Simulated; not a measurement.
# Ge2Ag2Ba, PBE: a self-consistent calculation at fixed positions

Program: an electronic-structure code (development build), plane waves with its own PAW datasets. The cell is a slab in vacuum. It was generated, and needn't be a real material.

## Input

Lengths are in Å, energies in eV and positions fractional. Keys for the starting density, mixing and convergence are left out.

```yaml
crystal:
  lattice:
    - [4.591701, 0.0, 0.0]
    - [2.40299, 5.803798, 0.0]
    - [0.0, 0.0, 14.832653]
  atoms:
    - { symbol: Ge, position: [0.289055, 0.40527, 0.141079] }
    - { symbol: Ge, position: [0.465577, 0.017492, 0.208764] }
    - { symbol: Ag, position: [0.076435, 0.79564, 0.248255] }
    - { symbol: Ag, position: [0.665443, 0.633412, 0.105201] }
    - { symbol: Ba, position: [0.983397, 0.039159, 0.036332] }
kpoints:
  mp_grid: { grid: [4, 3, 1], shift: [0.5, 0.0, 0.0] }
magnetization:
  spin_polarized: false
scf:
  occupations: { method: fermi_dirac }
  lower_state_search: "off"
hamiltonian:
  pseudopotentials: { kind: paw }
  xc: pbe
basis:
  ecutwfc: 420
```

## Result

- Free energy: -29719.8088 eV per cell, -5943.9618 eV per atom (its zero depends on the PAW datasets)
- Energy extrapolated to zero smearing: -29719.7566 eV per cell
- Valence electrons: 76
- k-points at the start of the run: 6
- Spin: not polarised

Electrons near each atom are the smooth valence density's integral over a sphere (radii in Å: Ge 1.40, Ag 1.40, Ba 1.40). The spheres may overlap, only waves up to 11 Å⁻¹ are summed, and the values aren't ionic charges.

| Atom | Electrons |
|---|---|
| Ge 1 | 12.82 |
| Ge 2 | 12.83 |
| Ag 3 | 17.97 |
| Ag 4 | 18.06 |
| Ba 5 | 7.34 |

Long-wave Fourier components of the smooth valence density, as its integral over the cell times exp(-iG·r), in electrons:

| h k l | d, Å | Re | Im |
|---|---|---|---|
| 0 0 1 | 14.833 | 36.3 | -56.4 |
| 0 0 2 | 7.416 | -19.9 | -40.5 |
| 0 1 0 | 5.804 | 2.28 | 18.6 |
| 0 1 1 | 5.405 | 10.6 | 0.33 |
| 0 1 -1 | 5.405 | -22.1 | 7.06 |
| 0 0 3 | 4.944 | -21.0 | 0.03 |
| 0 1 2 | 4.571 | -6.14 | 0.19 |
| 0 1 -2 | 4.571 | -14.1 | -22.1 |
| 1 1 0 | 4.296 | -3.82 | 5.07 |
| 1 0 0 | 4.242 | -2.68 | -6.70 |
| 1 1 1 | 4.127 | 5.14 | -0.71 |
| 1 1 -1 | 4.127 | -12.5 | -10.5 |
| 1 0 1 | 4.079 | -14.9 | 6.02 |
| 1 0 -1 | 4.079 | 4.22 | 0.36 |

This state isn't known to be the ground state.
